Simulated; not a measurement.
# SnSe4Cu2Hg, r2SCAN +U: a self-consistent calculation at fixed positions

Program: an electronic-structure code (development build), plane waves with its own PAW datasets. The cell is a slab in vacuum. It was generated, and needn't be a real material.

## Input

Lengths are in Å, energies in eV and positions fractional. Keys for the starting density, mixing and convergence are left out.

```yaml
crystal:
  lattice:
    - [5.801221, 0.0, 0.0]
    - [2.912337, 6.592466, 0.0]
    - [0.0, 0.0, 21.08329076]
  atoms:
    - { symbol: Sn, position: [0.430454, 0.114696, 0.45360545] }
    - { symbol: Se, position: [0.564974, 0.419489, 0.49199199] }
    - { symbol: Se, position: [0.840676, 0.796294, 0.43915555] }
    - { symbol: Se, position: [0.946812, 0.60067, 0.59683713] }
    - { symbol: Se, position: [0.260009, 0.993254, 0.55257038] }
    - { symbol: Cu, position: [0.12115, 0.7379, 0.52155114] }
    - { symbol: Cu, position: [0.803859, 0.540701, 0.40316287] }
    - { symbol: Hg, position: [0.82727, 0.26292, 0.5781085] }
kpoints:
  mp_grid: { grid: [4, 3, 1], shift: [0.5, 0.5, 0.0] }
magnetization:
  spin_polarized: false
scf:
  occupations: { method: fermi_dirac }
  lower_state_search: "off"
hamiltonian:
  pseudopotentials: { kind: paw }
  xc: r2scan
  hubbard:
    projectors: all-electron-ortho-atomic
    sites: [{ species: Cu, l: d, u_eff: 5.74 }]
efield:
  axis: 3
  dipole_correction: true
  amplitude: 0.034
basis:
  ecutwfc: 500
```

## Result

- Free energy: -55037.5358 eV per cell, -6879.6920 eV per atom (its zero depends on the PAW datasets)
- Energy extrapolated to zero smearing: -55037.4357 eV per cell
- Valence electrons: 136
- k-points at the start of the run: 6
- Spin: not polarised

Electrons near each atom are the smooth valence density's integral over a sphere (radii in Å: Sn 1.40, Se 1.40, Cu 1.40, Hg 1.40). The spheres may overlap, only waves up to 11 Å⁻¹ are summed, and the values aren't ionic charges.

| Atom | Electrons |
|---|---|
| Sn 1 | 12.14 |
| Se 2 | 15.10 |
| Se 3 | 15.31 |
| Se 4 | 14.81 |
| Se 5 | 15.03 |
| Cu 6 | 18.66 |
| Cu 7 | 18.48 |
| Hg 8 | 18.65 |

Eigenvalues of the Hubbard occupation matrices (for one spin):

- Cu 6 3d: 0.95 0.98 0.99 0.99 0.99
- Cu 7 3d: 0.98 0.99 0.99 1.00 1.00

Long-wave Fourier components of the smooth valence density, as its integral over the cell times exp(-iG·r), in electrons:

| h k l | d, Å | Re | Im |
|---|---|---|---|
| 0 0 1 | 21.083 | -123 | 4.65 |
| 0 0 2 | 10.542 | 90.0 | -7.95 |
| 0 0 3 | 7.028 | -46.8 | 9.22 |
| 0 1 0 | 6.593 | -16.6 | 12.9 |
| 0 1 1 | 6.292 | 18.6 | -8.38 |
| 0 1 -1 | 6.292 | 6.83 | -15.0 |
| 0 1 2 | 5.590 | -12.8 | 2.95 |
| 0 1 -2 | 5.590 | 7.04 | 14.5 |
| 1 1 0 | 5.313 | -4.35 | -4.63 |
| 1 0 0 | 5.306 | 22.9 | 22.3 |
| 0 0 4 | 5.271 | 6.78 | -8.65 |
| 1 1 1 | 5.152 | 2.26 | 13.6 |
| 1 1 -1 | 5.152 | -0.66 | -9.59 |
| 1 0 1 | 5.146 | -9.34 | -6.91 |

This state isn't known to be the ground state.
